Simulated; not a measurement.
# H8Ga2Ho2, PBE +U: a self-consistent calculation at fixed positions

Program: an electronic-structure code (development build), plane waves with its own PAW datasets. The cell is a crystal's, with a point defect. It was generated, and needn't be a real material.

## Input

Lengths are in Å, energies in eV and positions fractional. Keys for the starting density, mixing and convergence are left out.

```yaml
crystal:
  lattice:
    - [3.697526, 3.251039, -0.039619]
    - [3.764789, -3.324203, -0.009294]
    - [0.049064, 0.033087, -7.160418]
  atoms:
    - { symbol: H, position: [0.165957, 0.201445, 0.755237] }
    - { symbol: H, position: [0.833912, 0.840555, 0.255605] }
    - { symbol: H, position: [0.216046, 0.176769, 0.260099] }
    - { symbol: H, position: [0.831117, 0.82596, 0.75179] }
    - { symbol: H, position: [0.707552, 0.32477, 0.573666] }
    - { symbol: Ga, position: [0.318288, 0.712645, 0.095956] }
    - { symbol: H, position: [0.299713, 0.689379, 0.427383] }
    - { symbol: H, position: [0.714685, 0.329435, 0.928617] }
    - { symbol: Ho, position: [0.360468, 0.675564, 0.754271] }
    - { symbol: Ho, position: [0.640934, 0.311929, 0.22457] }
    - { symbol: H, position: [0.840873, 0.166659, 0.75812] }
    - { symbol: Ga, position: [0.159311, 0.860493, 0.267782] }
kpoints:
  mp_grid: { grid: [4, 4, 3], shift: [0.5, 0.0, 0.0] }
magnetization:
  spin_polarized: false
scf:
  occupations: { method: fermi_dirac }
hamiltonian:
  pseudopotentials: { kind: paw }
  xc: pbe
  hubbard: { projectors: atomic, sites: [{ species: Ho, l: f, u_eff: 2.67 }] }
basis:
  ecutwfc: 420
```

## Result

- Free energy: -30309.4881 eV per cell, -2525.7907 eV per atom (its zero depends on the PAW datasets)
- Energy extrapolated to zero smearing: -30309.3456 eV per cell
- Valence electrons: 76
- k-points at the start of the run: 24
- Spin: not polarised

Electrons near each atom are the smooth valence density's integral over a sphere (radii in Å: H 0.66, Ga 1.40, Ho 1.40). The spheres may overlap, only waves up to 11 Å⁻¹ are summed, and the values aren't ionic charges.

| Atom | Electrons |
|---|---|
| H 1 | 0.56 |
| H 2 | 0.65 |
| H 3 | 0.67 |
| H 4 | 0.57 |
| H 5 | 0.57 |
| Ga 6 | 14.52 |
| H 7 | 0.69 |
| H 8 | 0.60 |
| Ho 9 | 18.87 |
| Ho 10 | 18.96 |
| H 11 | 0.40 |
| Ga 12 | 14.81 |

Eigenvalues of the Hubbard occupation matrices (for one spin):

- Ho 9 4f: 0.02 0.35 0.99 0.99 1.00 1.00 1.00
- Ho 10 4f: 0.00 0.43 0.98 0.99 1.00 1.00 1.00

Long-wave Fourier components of the smooth valence density, as its integral over the cell times exp(-iG·r), in electrons:

| h k l | d, Å | Re | Im |
|---|---|---|---|
| 0 0 1 | 7.160 | 11.3 | -16.9 |
| 0 1 0 | 4.982 | -9.13 | 17.1 |
| 1 0 0 | 4.884 | -19.3 | -17.7 |
| 0 1 1 | 4.093 | -17.2 | -1.54 |
| 0 1 -1 | 4.086 | 9.81 | 11.4 |
| 1 0 1 | 4.065 | 2.62 | -7.22 |
| 1 0 -1 | 4.005 | -14.3 | -1.88 |
| 1 1 0 | 3.730 | 50.7 | -2.19 |
| 0 0 2 | 3.580 | -37.7 | -10.2 |
| 1 1 1 | 3.327 | 14.3 | -14.5 |
| 1 1 -1 | 3.290 | 3.18 | 12.6 |
| 1 -1 0 | 3.287 | -21.8 | -2.73 |
| 1 -1 1 | 2.998 | -36.0 | 11.1 |
| 1 -1 -1 | 2.977 | 23.4 | -3.79 |

This state isn't known to be the ground state.
